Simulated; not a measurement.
# IrLiIn2, PBE0: a self-consistent calculation at fixed positions

Program: an electronic-structure code (development build), plane waves with its own PAW datasets. The cell is strained, with displaced atoms. It was generated, and needn't be a real material.

## Input

Lengths are in Å, energies in eV and positions fractional. Keys for the starting density, mixing and convergence are left out.

```yaml
crystal:
  lattice:
    - [0.008759, 3.205281, 3.18301]
    - [3.269434, -0.025095, 3.216865]
    - [3.275044, 3.244746, -0.030706]
  atoms:
    - { symbol: Ir, position: [0.012802, 0.004382, 0.978113], spin: 1.0 }
    - { symbol: Li, position: [0.493725, 0.493244, 0.51088] }
    - { symbol: In, position: [0.273049, 0.242333, 0.253868] }
    - { symbol: In, position: [0.758153, 0.738858, 0.747701] }
kpoints:
  mp_grid: { grid: [5, 5, 5], shift: [0, 0, 0] }
magnetization:
  spin_polarized: true
scf:
  occupations: { method: gaussian, width: 0.07 }
hamiltonian:
  pseudopotentials: { kind: paw }
  xc: pbe0
basis:
  ecutwfc: 420
```

## Result

- Free energy: -23342.5291 eV per cell, -5835.6323 eV per atom (its zero depends on the PAW datasets)
- Energy extrapolated to zero smearing: -23342.5291 eV per cell
- Valence electrons: 46
- k-points at the start of the run: 63
- Spin: collinear, with every site's spin moment under 0.01 μB

Electrons near each atom are the smooth valence density's integral over a sphere (radii in Å: Ir 1.40, Li 1.40, In 1.40). The spheres may overlap, only waves up to 11 Å⁻¹ are summed, and the values aren't ionic charges.

| Atom | Electrons |
|---|---|
| Ir 1 | 16.06 |
| Li 2 | 2.87 |
| In 3 | 11.58 |
| In 4 | 11.58 |

Long-wave Fourier components of the smooth valence density, as its integral over the cell times exp(-iG·r), in electrons:

| h k l | d, Å | Re | Im |
|---|---|---|---|
| 0 0 1 | 3.771 | 9.55 | 1.84 |
| 0 1 0 | 3.762 | 9.79 | -0.45 |
| 1 1 1 | 3.723 | 11.3 | 0.27 |
| 1 0 0 | 3.709 | 9.03 | -0.97 |
| 0 1 1 | 3.268 | -3.46 | 0.26 |
| 1 0 1 | 3.237 | -3.31 | 2.22 |
| 1 1 0 | 3.215 | -3.43 | -0.37 |
| 1 1 2 | 2.305 | 20.0 | 0.54 |
| 0 1 -1 | 2.304 | 20.0 | -0.26 |
| 1 -1 0 | 2.295 | 19.9 | -2.16 |
| 1 2 1 | 2.293 | 20.0 | 0.27 |
| 1 0 -1 | 2.291 | 19.8 | -2.41 |
| 2 1 1 | 2.259 | 19.5 | -1.84 |
| 0 1 2 | 1.971 | 4.31 | 1.50 |

This state isn't known to be the ground state.
